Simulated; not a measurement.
# HoSi2Mn2, r2SCAN: a self-consistent calculation at fixed positions

Program: an electronic-structure code (development build), plane waves with its own PAW datasets. The cell is a slab in vacuum. It was generated, and needn't be a real material.

## Input

Lengths are in Å, energies in eV and positions fractional. Keys for the starting density, mixing and convergence are left out.

```yaml
crystal:
  lattice:
    - [3.960625, 0.0, 0.0]
    - [1.974185, 5.643163, 0.0]
    - [0.0, 0.0, 19.77465448]
  atoms:
    - { symbol: Ho, position: [0.905193, 0.213104, 0.57015684] }
    - { symbol: Si, position: [0.32321, 0.311828, 0.45071391] }
    - { symbol: Si, position: [0.558096, 0.871627, 0.4983877] }
    - { symbol: Mn, position: [0.163533, 0.661135, 0.5238067] }
    - { symbol: Mn, position: [0.746174, 0.525079, 0.42984316] }
kpoints:
  mp_grid: { grid: [5, 3, 1], shift: [0.5, 0.0, 0.0] }
magnetization:
  spin_polarized: false
scf:
  occupations: { method: gaussian, width: 0.2982 }
hamiltonian:
  pseudopotentials: { kind: paw }
  xc: r2scan
efield:
  axis: 3
  dipole_correction: true
basis:
  ecutwfc: 500
```

## Result

- Free energy: -20408.6630 eV per cell, -4081.7326 eV per atom (its zero depends on the PAW datasets)
- Energy extrapolated to zero smearing: -20408.2411 eV per cell
- Valence electrons: 59
- k-points at the start of the run: 8
- Spin: not polarised

Electrons near each atom are the smooth valence density's integral over a sphere (radii in Å: Ho 1.40, Si 1.40, Mn 1.40). The spheres may overlap, only waves up to 11 Å⁻¹ are summed, and the values aren't ionic charges.

| Atom | Electrons |
|---|---|
| Ho 1 | 18.81 |
| Si 2 | 3.42 |
| Si 3 | 3.44 |
| Mn 4 | 14.45 |
| Mn 5 | 14.44 |

Long-wave Fourier components of the smooth valence density, as the integral over the cell of the density times exp(-iG·r), in electrons:

| h k l | d, Å | Re | Im |
|---|---|---|---|
| 0 0 1 | 19.775 | -54.5 | 3.45 |
| 0 0 2 | 9.887 | 42.2 | -6.30 |
| 0 0 3 | 6.592 | -25.6 | 8.20 |
| 0 1 0 | 5.643 | -15.2 | -4.52 |
| 0 1 1 | 5.426 | 19.8 | 9.47 |
| 0 1 -1 | 5.426 | 8.49 | -3.39 |
| 0 0 4 | 4.944 | 8.58 | -9.12 |
| 0 1 2 | 4.901 | -20.9 | -10.3 |
| 0 1 -2 | 4.901 | -1.43 | 12.2 |
| 0 1 3 | 4.287 | 18.2 | 6.97 |
| 0 1 -3 | 4.287 | -4.10 | -19.5 |
| 0 0 5 | 3.955 | 5.49 | 9.19 |
| 1 0 0 | 3.739 | 16.1 | 9.19 |
| 1 1 0 | 3.736 | 12.3 | -10.8 |

This state isn't known to be the ground state. Spin polarisation was switched off, and a magnetic state may lie much lower.
